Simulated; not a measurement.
# Co3Nd, PBE: a self-consistent calculation at fixed positions

Program: an electronic-structure code (development build), plane waves with its own PAW datasets. The cell is a known structure type with other elements put in, at an estimated volume, with no exact symmetry. It was generated, and needn't be a real material.

## Input

Lengths are in Å, energies in eV and positions fractional. Keys for the starting density, mixing and convergence are left out.

```yaml
crystal:
  lattice:
    - [3.884472, 0.027207, 0.013946]
    - [0.027207, 3.84779, -0.053156]
    - [0.013946, -0.053156, 3.819065]
  atoms:
    - { symbol: Co, position: [0.015171, 0.502743, 0.4933], spin: 2.83, spin_axis: [-0.42598, -0.86311, 0.27125] }
    - { symbol: Co, position: [0.505835, 0.993121, 0.472699], spin: 2.83, spin_axis: [-0.85126, -0.45476, -0.26182] }
    - { symbol: Co, position: [0.5114, 0.501357, 0.002018], spin: 2.83, spin_axis: [-0.4969, 0.33183, 0.80186] }
    - { symbol: Nd, position: [0.001312, 0.98918, 0.006982] }
kpoints:
  mp_grid: { grid: [5, 5, 5], shift: [0.0, 0.0, 0.0] }
magnetization:
  noncollinear: true
  spin_orbit: false
scf:
  occupations: { method: fermi_dirac }
hamiltonian:
  pseudopotentials: { kind: paw }
  xc: pbe
basis:
  ecutwfc: 420
```

## Result

The moments were held by a constraint that the input above leaves out: spin_locking {"lock_directions": true}.

- Free energy: -22708.6853 eV per cell, -5677.1713 eV per atom (its zero depends on the PAW datasets)
- Energy extrapolated to zero smearing: -22708.5407 eV per cell
- Valence electrons: 65
- k-points at the start of the run: 125
- Spin: spinor wavefunctions
- Total spin moment of the cell: about (0.5, 0.2, -0.3) μB

Electrons near each atom are the smooth valence density's integral over a sphere (radii in Å: Co 1.39, Nd 1.40). The spheres may overlap, only waves up to 11 Å⁻¹ are summed, and the values aren't ionic charges. The spin moments are the program's own, under a smooth weight round each atom that overlaps its neighbours', so an atom can show some of a neighbour's spin and they needn't add up to the total.

| Atom | Electrons | Spin moment (x, y, z), μB |
|---|---|---|
| Co 1 | 16.73 | -0.48, -0.98, 0.30 |
| Co 2 | 16.74 | -0.96, -0.51, -0.31 |
| Co 3 | 16.74 | -0.49, 0.35, 0.81 |
| Nd 4 | 12.07 | 2.16, 1.24, -0.96 |

Long-wave Fourier components of the smooth valence density, as its integral over the cell times exp(-iG·r), in electrons:

| h k l | d, Å | Re | Im |
|---|---|---|---|
| 1 0 0 | 3.884 | -5.41 | 0.11 |
| 0 1 0 | 3.846 | -5.45 | 1.56 |
| 0 0 1 | 3.818 | -5.22 | -3.55 |
| 1 1 0 | 2.753 | -6.17 | 0.66 |
| 0 1 -1 | 2.748 | -6.17 | 1.43 |
| 1 0 1 | 2.733 | -6.27 | 2.96 |
| 1 -1 0 | 2.714 | -6.19 | 0.70 |
| 1 0 -1 | 2.713 | -6.36 | 0.07 |
| 0 1 1 | 2.673 | -5.97 | -1.85 |
| 1 1 -1 | 2.248 | 35.2 | -3.64 |
| 1 -1 1 | 2.238 | 35.3 | -0.68 |
| 1 1 1 | 2.218 | 34.8 | 0.21 |
| 1 -1 -1 | 2.186 | 34.2 | -4.43 |
| 2 0 0 | 1.942 | 30.4 | -3.83 |

An open f shell has many self-consistent states, and a run often ends in a higher one.
